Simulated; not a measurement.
# Br4SnNbRh, a composed functional: a self-consistent calculation at fixed positions

Program: an electronic-structure code (development build), plane waves with its own PAW datasets. The cell is a stack of two films. It was generated, and needn't be a real material.

## Input

Lengths are in Å, energies in eV and positions fractional. Keys for the starting density, mixing and convergence are left out.

```yaml
crystal:
  lattice:
    - [4.333031, 0.032198, 0.036928]
    - [1.831008, -3.972608, 0.082105]
    - [0.11377, -0.226905, 12.827068]
  atoms:
    - { symbol: Br, position: [0.555922, 0.408073, 0.093024] }
    - { symbol: Br, position: [0.288445, 0.647703, 0.425583] }
    - { symbol: Br, position: [0.807717, 0.172411, 0.234563] }
    - { symbol: Br, position: [0.054928, 0.894106, 0.567338] }
    - { symbol: Sn, position: [0.293429, 0.613791, 0.92247] }
    - { symbol: Nb, position: [0.973455, 0.247347, 0.856771] }
    - { symbol: Rh, position: [0.336943, 0.580777, 0.7123] }
kpoints:
  mp_grid: { grid: [5, 5, 2], shift: [0.0, 0.0, 0.0] }
magnetization:
  spin_polarized: false
scf:
  occupations: { method: fermi_dirac, width: 0.0218 }
  lower_state_search: "off"
hamiltonian:
  pseudopotentials: { kind: paw }
  xc: { exchange: slater, correlation: lda }
basis:
  ecutwfc: 420
```

## Result

- Free energy: -27369.5664 eV per cell, -3909.9381 eV per atom (its zero depends on the PAW datasets)
- Energy extrapolated to zero smearing: -27369.5663 eV per cell
- Valence electrons: 72
- k-points at the start of the run: 26
- Spin: not polarised

Electrons near each atom are the smooth valence density's integral over a sphere (radii in Å: Br 1.40, Sn 1.40, Nb 1.40, Rh 1.40). The spheres may overlap, only waves up to 11 Å⁻¹ are summed, and the values aren't ionic charges.

| Atom | Electrons |
|---|---|
| Br 1 | 6.38 |
| Br 2 | 6.15 |
| Br 3 | 6.22 |
| Br 4 | 6.33 |
| Sn 5 | 12.65 |
| Nb 6 | 11.09 |
| Rh 7 | 16.07 |

Long-wave Fourier components of the smooth valence density, as its integral over the cell times exp(-iG·r), in electrons:

| h k l | d, Å | Re | Im |
|---|---|---|---|
| 0 0 1 | 12.820 | 9.96 | 21.5 |
| 0 0 2 | 6.410 | -5.55 | 7.86 |
| 0 0 3 | 4.273 | -2.56 | 3.79 |
| 0 1 0 | 3.984 | -19.5 | 4.22 |
| 1 0 0 | 3.949 | -0.42 | -19.3 |
| 0 1 1 | 3.842 | -13.9 | -20.0 |
| 1 0 1 | 3.775 | 15.9 | 2.50 |
| 1 0 -1 | 3.772 | -18.1 | -0.27 |
| 0 1 -1 | 3.768 | -0.34 | 3.77 |
| 1 1 0 | 3.656 | 34.2 | 7.27 |
| 1 1 1 | 3.547 | 1.45 | 6.16 |
| 1 1 -1 | 3.486 | 3.69 | -12.5 |
| 0 1 2 | 3.438 | 5.28 | 2.92 |
| 1 0 2 | 3.364 | 6.32 | 6.07 |

This state isn't known to be the ground state.
